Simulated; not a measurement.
# Al2AuZn2, a composed functional: a self-consistent calculation at fixed positions

Program: an electronic-structure code (development build), plane waves with its own PAW datasets. The cell is a known structure type with other elements put in, then strained and with its atoms displaced. It was generated, and needn't be a real material.

## Input

Lengths are in Å, energies in eV and positions fractional. Keys for the starting density, mixing and convergence are left out.

```yaml
crystal:
  lattice:
    - [-0.058249, 4.149738, -0.033389]
    - [4.00808, -0.058249, 0.058298]
    - [1.900108, 2.088589, -5.38327]
  atoms:
    - { symbol: Al, position: [0.664179, 0.286268, 0.541577] }
    - { symbol: Al, position: [0.235078, 0.738075, 0.502367] }
    - { symbol: Au, position: [0.033178, 0.017636, 0.005001] }
    - { symbol: Zn, position: [0.364738, 0.392776, 0.231395] }
    - { symbol: Zn, position: [0.653405, 0.620575, 0.76995] }
kpoints:
  mp_grid: { grid: [5, 5, 4], shift: [0.0, 0.0, 0.5] }
magnetization:
  spin_polarized: false
scf:
  occupations: { method: cold, width: 0.2378 }
  lower_state_search: "off"
hamiltonian:
  pseudopotentials: { kind: paw }
  xc: { exchange: { pbe: 0.11, slater: 0.89 }, correlation: pbe }
basis:
  ecutwfc: 420
```

## Result

- Free energy: -20268.8420 eV per cell, -4053.7684 eV per atom (its zero depends on the PAW datasets)
- Energy extrapolated to zero smearing: -20268.8394 eV per cell
- Valence electrons: 49
- k-points at the start of the run: 50
- Spin: not polarised

Electrons near each atom are the smooth valence density's integral over a sphere (radii in Å: Al 1.40, Au 1.40, Zn 1.40). The spheres may overlap, only waves up to 11 Å⁻¹ are summed, and the values aren't ionic charges.

| Atom | Electrons |
|---|---|
| Al 1 | 2.25 |
| Al 2 | 2.21 |
| Au 3 | 17.62 |
| Zn 4 | 11.37 |
| Zn 5 | 11.55 |

Long-wave Fourier components of the smooth valence density, as its integral over the cell times exp(-iG·r), in electrons:

| h k l | d, Å | Re | Im |
|---|---|---|---|
| 0 0 1 | 5.394 | 15.2 | -0.02 |
| 1 0 1 | 3.892 | -2.34 | -2.30 |
| 1 0 0 | 3.852 | 1.62 | -2.37 |
| 0 1 0 | 3.790 | -0.74 | -0.92 |
| 0 1 1 | 3.721 | 0.33 | -1.45 |
| 1 -1 0 | 2.923 | 26.9 | -1.68 |
| 1 1 1 | 2.842 | 25.7 | -5.56 |
| 1 0 2 | 2.738 | 16.9 | -3.34 |
| 0 1 -1 | 2.714 | 19.5 | -1.18 |
| 0 0 2 | 2.697 | -4.23 | -0.71 |
| 1 0 -1 | 2.697 | 21.7 | -2.42 |
| 0 1 2 | 2.639 | 18.9 | -2.11 |
| 1 -1 1 | 2.604 | 15.0 | -1.31 |
| 1 -1 -1 | 2.537 | 8.73 | -0.51 |

This state isn't known to be the ground state.
